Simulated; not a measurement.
# LiPbP, Hartree-Fock: a self-consistent calculation at fixed positions

Program: an electronic-structure code (development build), plane waves with its own PAW datasets. The cell is a known structure type with other elements put in, then strained and with its atoms displaced. It was generated, and needn't be a real material.

## Input

Lengths are in Å, energies in eV and positions fractional. Keys for the starting density, mixing and convergence are left out.

```yaml
crystal:
  lattice:
    - [0.051564, 3.285194, 3.334775]
    - [3.325095, 0.00787, 3.378469]
    - [3.322943, 3.326737, 0.010022]
  atoms:
    - { symbol: Li, position: [0.762086, 0.773925, 0.73795] }
    - { symbol: Pb, position: [0.246789, 0.246612, 0.256942] }
    - { symbol: P, position: [0.000688, 0.992912, 0.015456] }
kpoints:
  mp_grid: { grid: [3, 3, 3], shift: [0, 0, 0] }
magnetization:
  spin_polarized: false
scf:
  occupations: { method: cold, width: 0.0332 }
hamiltonian:
  pseudopotentials: { kind: paw }
  xc: hf
basis:
  ecutwfc: 420
```

## Result

The hybrid ran on the mesh above. Its free energy and density were then corrected to a 5×5×5 mesh, by adding the change that a PBE run showed between the two meshes.

- Free energy: -12717.0323 eV per cell, -4239.0108 eV per atom (its zero depends on the PAW datasets)
- Valence electrons: 22
- k-points at the start of the run: 14
- Spin: not polarised

Electrons near each atom are the smooth valence density's integral over a sphere (radii in Å: Li 1.40, Pb 1.40, P 1.39). The spheres may overlap, only waves up to 11 Å⁻¹ are summed, and the values aren't ionic charges.

| Atom | Electrons |
|---|---|
| Li 1 | 2.50 |
| Pb 2 | 11.90 |
| P 3 | 4.46 |

Long-wave Fourier components of the smooth valence density, as its integral over the cell times exp(-iG·r), in electrons:

| h k l | d, Å | Re | Im |
|---|---|---|---|
| 1 1 1 | 3.857 | 2.60 | 7.04 |
| 0 1 0 | 3.844 | 3.38 | -7.04 |
| 0 0 1 | 3.841 | 2.29 | -7.43 |
| 1 0 0 | 3.777 | 3.16 | -7.07 |
| 1 1 0 | 3.351 | -7.88 | 0.18 |
| 1 0 1 | 3.302 | -7.90 | -0.03 |
| 0 1 1 | 3.298 | -7.88 | 0.21 |
| 1 2 1 | 2.370 | 7.98 | -0.38 |
| 0 1 -1 | 2.364 | 7.97 | 0.11 |
| 1 1 2 | 2.351 | 7.92 | -0.49 |
| 2 1 1 | 2.340 | 7.85 | -0.29 |
| 1 0 -1 | 2.332 | 7.81 | 0.19 |
| 1 -1 0 | 2.316 | 7.76 | 0.09 |
| 1 2 0 | 2.027 | -0.62 | 3.10 |

This state isn't known to be the ground state.
